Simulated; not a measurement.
# O6Na4C2, a composed functional: a self-consistent calculation at fixed positions

Program: an electronic-structure code (development build), plane waves with its own PAW datasets. The cell is a known structure type with other elements put in, at an estimated volume. It was generated, and needn't be a real material.

## Input

Lengths are in Å, energies in eV and positions fractional. Keys for the starting density, mixing and convergence are left out.

```yaml
crystal:
  lattice:
    - [5.118892, 0.0, 0.0]
    - [2.559446, -4.473956, 0.0]
    - [0.749532, 0.0, -6.285755]
  atoms:
    - { symbol: O, position: [0.202, 0.596, 0.25] }
    - { symbol: O, position: [0.798, 0.404, 0.75] }
    - { symbol: Na, position: [0.332, 0.336, 0.75] }
    - { symbol: Na, position: [0.668, 0.664, 0.25] }
    - { symbol: O, position: [0.573, 0.21, 0.293] }
    - { symbol: O, position: [0.217, 0.21, 0.207] }
    - { symbol: O, position: [0.427, 0.79, 0.707] }
    - { symbol: O, position: [0.783, 0.79, 0.793] }
    - { symbol: Na, position: [0.0, 0.0, 0.5] }
    - { symbol: Na, position: [0.0, 0.0, 0.0] }
    - { symbol: C, position: [0.333, 0.334, 0.25] }
    - { symbol: C, position: [0.667, 0.666, 0.75] }
kpoints:
  mp_grid: { grid: [4, 4, 3], shift: [0.0, 0.5, 0.0] }
magnetization:
  spin_polarized: false
scf:
  occupations: { method: cold, width: 0.0445 }
  lower_state_search: "off"
hamiltonian:
  pseudopotentials: { kind: paw }
  xc: { exchange: r2scan, correlation: pbe }
basis:
  ecutwfc: 500
```

## Result

- Free energy: -9870.3430 eV per cell, -822.5286 eV per atom (its zero depends on the PAW datasets)
- Energy extrapolated to zero smearing: -9870.3430 eV per cell
- Valence electrons: 80
- k-points at the start of the run: 16
- Spin: not polarised

Electrons near each atom are the smooth valence density's integral over a sphere (radii in Å: O 0.95, Na 1.40, C 1.06). The spheres may overlap, only waves up to 11 Å⁻¹ are summed, and the values aren't ionic charges.

| Atom | Electrons |
|---|---|
| O 1 | 6.25 |
| O 2 | 6.25 |
| Na 3 | 8.20 |
| Na 4 | 8.20 |
| O 5 | 6.32 |
| O 6 | 6.32 |
| O 7 | 6.32 |
| O 8 | 6.32 |
| Na 9 | 8.31 |
| Na 10 | 8.31 |
| C 11 | 8.08 |
| C 12 | 8.08 |

Long-wave Fourier components of the smooth valence density, as the integral over the cell of the density times exp(-iG·r), in electrons:

| h k l | d, Å | Re | Im |
|---|---|---|---|
| 0 1 0 | 4.474 | 1.18 | 0.00 |
| 1 0 0 | 4.420 | 0.80 | 0.00 |
| 1 1 0 | 4.420 | 0.80 | 0.00 |
| 1 0 1 | 3.804 | -3.72 | 0.00 |
| 1 1 1 | 3.804 | 3.72 | 0.00 |
| 0 1 1 | 3.645 | -4.99 | 0.00 |
| 0 1 -1 | 3.645 | 4.99 | 0.00 |
| 1 0 -1 | 3.452 | 9.38 | 0.00 |
| 1 1 -1 | 3.452 | -9.38 | 0.00 |
| 0 0 2 | 3.143 | -30.2 | 0.00 |
| 1 0 2 | 2.696 | 17.0 | 0.00 |
| 1 1 2 | 2.696 | 17.0 | 0.00 |
| 1 2 0 | 2.572 | 24.3 | 0.00 |
| 1 -1 0 | 2.572 | 24.3 | 0.00 |

This state isn't known to be the ground state.
